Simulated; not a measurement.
# Cl2Y2, HSE06: a self-consistent calculation at fixed positions

Program: an electronic-structure code (development build), plane waves with its own PAW datasets. The cell is strained, with displaced atoms. It was generated, and needn't be a real material.

## Input

Lengths are in Å, energies in eV and positions fractional. Keys for the starting density, mixing and convergence are left out.

```yaml
crystal:
  lattice:
    - [3.653346, 0.001024, -0.010628]
    - [-1.825786, 3.257609, 0.008804]
    - [-0.026578, -2.162223, 8.520738]
  atoms:
    - { symbol: Cl, position: [0.228535, 0.726191, 0.138481] }
    - { symbol: Cl, position: [0.58972, 0.233136, 0.835211] }
    - { symbol: "Y", position: [0.183801, 0.400157, 0.668751] }
    - { symbol: "Y", position: [0.785478, 0.563801, 0.33228] }
kpoints:
  mp_grid: { grid: [4, 4, 1], shift: [0, 0, 0] }
magnetization:
  spin_polarized: false
scf:
  occupations: { method: fermi_dirac }
hamiltonian:
  pseudopotentials: { kind: paw }
  xc: hse06
basis:
  ecutwfc: 420
```

## Result

The hybrid ran on the mesh above. Its free energy and density were then corrected to a 6×6×2 mesh, by adding the change that a PBE run showed between the two meshes.

- Free energy: -9867.5591 eV per cell, -2466.8898 eV per atom (its zero depends on the PAW datasets)
- Valence electrons: 36
- k-points at the start of the run: 10
- Spin: not polarised

Electrons near each atom are the smooth valence density's integral over a sphere (radii in Å: Cl 1.28, Y 1.40). The spheres may overlap, only waves up to 11 Å⁻¹ are summed, and the values aren't ionic charges.

| Atom | Electrons |
|---|---|
| Cl 1 | 6.38 |
| Cl 2 | 6.41 |
| Y 3 | 8.95 |
| Y 4 | 8.93 |

Long-wave Fourier components of the smooth valence density, as its integral over the cell times exp(-iG·r), in electrons:

| h k l | d, Å | Re | Im |
|---|---|---|---|
| 0 0 1 | 8.523 | -2.32 | 0.65 |
| 0 0 2 | 4.261 | -10.4 | -0.54 |
| 0 1 -1 | 3.231 | -6.42 | -0.31 |
| 1 -1 0 | 3.164 | -3.97 | -2.94 |
| 1 0 0 | 3.161 | 0.86 | -1.37 |
| 0 1 0 | 3.159 | -9.67 | -1.07 |
| 1 0 -1 | 3.096 | -7.27 | 0.70 |
| 1 -1 1 | 3.087 | -11.2 | -0.36 |
| 0 1 -2 | 2.900 | 2.31 | 1.28 |
| 1 -1 -1 | 2.858 | 2.06 | -2.23 |
| 1 0 1 | 2.848 | 1.45 | -3.39 |
| 0 0 3 | 2.841 | 3.71 | -1.66 |
| 0 1 1 | 2.751 | 12.8 | 1.88 |
| 1 0 -2 | 2.710 | 11.3 | 3.06 |

This state isn't known to be the ground state.
